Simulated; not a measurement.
# ScC2, a composed functional: a self-consistent calculation at fixed positions

Program: an electronic-structure code (development build), plane waves with its own PAW datasets. The cell is a known structure type with other elements put in, then strained and with its atoms displaced. It was generated, and needn't be a real material.

## Input

Lengths are in Å, energies in eV and positions fractional. Keys for the starting density, mixing and convergence are left out.

```yaml
crystal:
  lattice:
    - [-0.011112, 3.562306, -0.080585]
    - [3.627546, -0.011112, 0.002003]
    - [1.806543, 1.842945, -2.947039]
  atoms:
    - { symbol: Sc, position: [0.002304, 0.010029, 0.981732] }
    - { symbol: C, position: [0.374365, 0.384057, 0.190898] }
    - { symbol: C, position: [0.588912, 0.584228, 0.777149] }
kpoints:
  mp_grid: { grid: [6, 6, 6], shift: [0.5, 0.5, 0.0] }
magnetization:
  spin_polarized: false
scf:
  occupations: { method: fermi_dirac, width: 0.0191 }
  lower_state_search: "off"
hamiltonian:
  pseudopotentials: { kind: paw }
  xc:
    exchange: { pbe: { weight: 1.0, kappa: 0.996, mu: 0.1996 } }
    correlation: pbe
basis:
  ecutwfc: 420
```

## Result

- Free energy: -2632.2918 eV per cell, -877.4306 eV per atom (its zero depends on the PAW datasets)
- Energy extrapolated to zero smearing: -2632.2909 eV per cell
- Valence electrons: 19
- k-points at the start of the run: 108
- Spin: not polarised

Electrons near each atom are the smooth valence density's integral over a sphere (radii in Å: Sc 1.40, C 1.06). The spheres may overlap, only waves up to 11 Å⁻¹ are summed, and the values aren't ionic charges.

| Atom | Electrons |
|---|---|
| Sc 1 | 9.54 |
| C 2 | 4.44 |
| C 3 | 4.44 |

Long-wave Fourier components of the smooth valence density, as its integral over the cell times exp(-iG·r), in electrons:

| h k l | d, Å | Re | Im |
|---|---|---|---|
| 1 0 1 | 3.099 | 2.56 | -0.21 |
| 0 1 0 | 3.078 | 2.50 | -0.81 |
| 0 1 1 | 3.076 | 2.69 | -0.44 |
| 1 0 0 | 2.975 | 2.61 | -0.52 |
| 0 0 1 | 2.905 | 7.03 | 0.80 |
| 1 -1 0 | 2.549 | 9.42 | 0.33 |
| 1 1 1 | 2.533 | 9.17 | 1.42 |
| 1 -1 1 | 1.948 | 4.60 | 0.72 |
| 1 1 2 | 1.940 | 4.43 | 0.84 |
| 1 -1 -1 | 1.885 | 4.25 | -0.29 |
| 1 1 0 | 1.880 | 4.30 | -0.16 |
| 0 2 1 | 1.814 | 5.46 | 0.56 |
| 2 0 1 | 1.780 | 5.22 | 0.92 |
| 1 0 2 | 1.735 | 3.52 | 0.80 |

This state isn't known to be the ground state.
